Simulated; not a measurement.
# Sb2Be2Na2, BLYP: a self-consistent calculation at fixed positions

Program: an electronic-structure code (development build), plane waves with its own PAW datasets. The cell matches entry 7221254 of the Crystallography Open Database, at 1.015 times its volume per atom.

## Input

Lengths are in Å, energies in eV and positions fractional. Keys for the starting density, mixing and convergence are left out.

```yaml
crystal:
  lattice:
    - [4.165007, 0.0, 0.0]
    - [-2.082503, 3.607003, 0.0]
    - [0.0, 0.0, 9.367245]
  atoms:
    - { symbol: Sb, position: [0.3333, 0.6667, 0.25] }
    - { symbol: Sb, position: [0.6666, 0.3333, 0.75] }
    - { symbol: Be, position: [0.3333, 0.6667, 0.75] }
    - { symbol: Be, position: [0.6666, 0.3333, 0.25] }
    - { symbol: Na, position: [0.0, 0.0, 0.0] }
    - { symbol: Na, position: [0.0, 0.0, 0.5] }
kpoints:
  mp_grid: { grid: [5, 5, 2], shift: [0.0, 0.0, 0.5] }
magnetization:
  spin_polarized: false
scf:
  occupations: { method: cold, width: 0.0427 }
  lower_state_search: "off"
hamiltonian:
  pseudopotentials: { kind: paw }
  xc: blyp
basis:
  ecutwfc: 420
```

## Result

- Free energy: -16168.7587 eV per cell, -2694.7931 eV per atom (its zero depends on the PAW datasets)
- Energy extrapolated to zero smearing: -16168.7587 eV per cell
- Valence electrons: 52
- k-points at the start of the run: 9
- Spin: not polarised

Electrons near each atom are the smooth valence density's integral over a sphere (radii in Å: Sb 1.40, Be 1.31, Na 1.40). The spheres may overlap, only waves up to 11 Å⁻¹ are summed, and the values aren't ionic charges.

| Atom | Electrons |
|---|---|
| Sb 1 | 13.35 |
| Sb 2 | 13.35 |
| Be 3 | 1.84 |
| Be 4 | 1.84 |
| Na 5 | 8.21 |
| Na 6 | 8.21 |

Long-wave Fourier components of the smooth valence density, as its integral over the cell times exp(-iG·r), in electrons:

| h k l | d, Å | Re | Im |
|---|---|---|---|
| 0 0 2 | 4.684 | -10.9 | 0.00 |
| 0 1 0 | 3.607 | 3.06 | 0.00 |
| 1 0 0 | 3.607 | 3.05 | 0.00 |
| 1 -1 0 | 3.607 | 3.05 | 0.00 |
| 0 1 1 | 3.366 | 15.7 | 0.00 |
| 0 1 -1 | 3.366 | -15.7 | 0.00 |
| 1 0 1 | 3.366 | -15.7 | 0.00 |
| 1 0 -1 | 3.366 | 15.7 | 0.00 |
| 1 -1 1 | 3.366 | 15.7 | 0.00 |
| 1 -1 -1 | 3.366 | -15.7 | 0.00 |
| 0 1 2 | 2.858 | 22.1 | 0.00 |
| 0 1 -2 | 2.858 | 22.1 | 0.00 |
| 1 0 2 | 2.858 | 22.1 | 0.00 |
| 1 0 -2 | 2.858 | 22.1 | 0.00 |

This state isn't known to be the ground state.
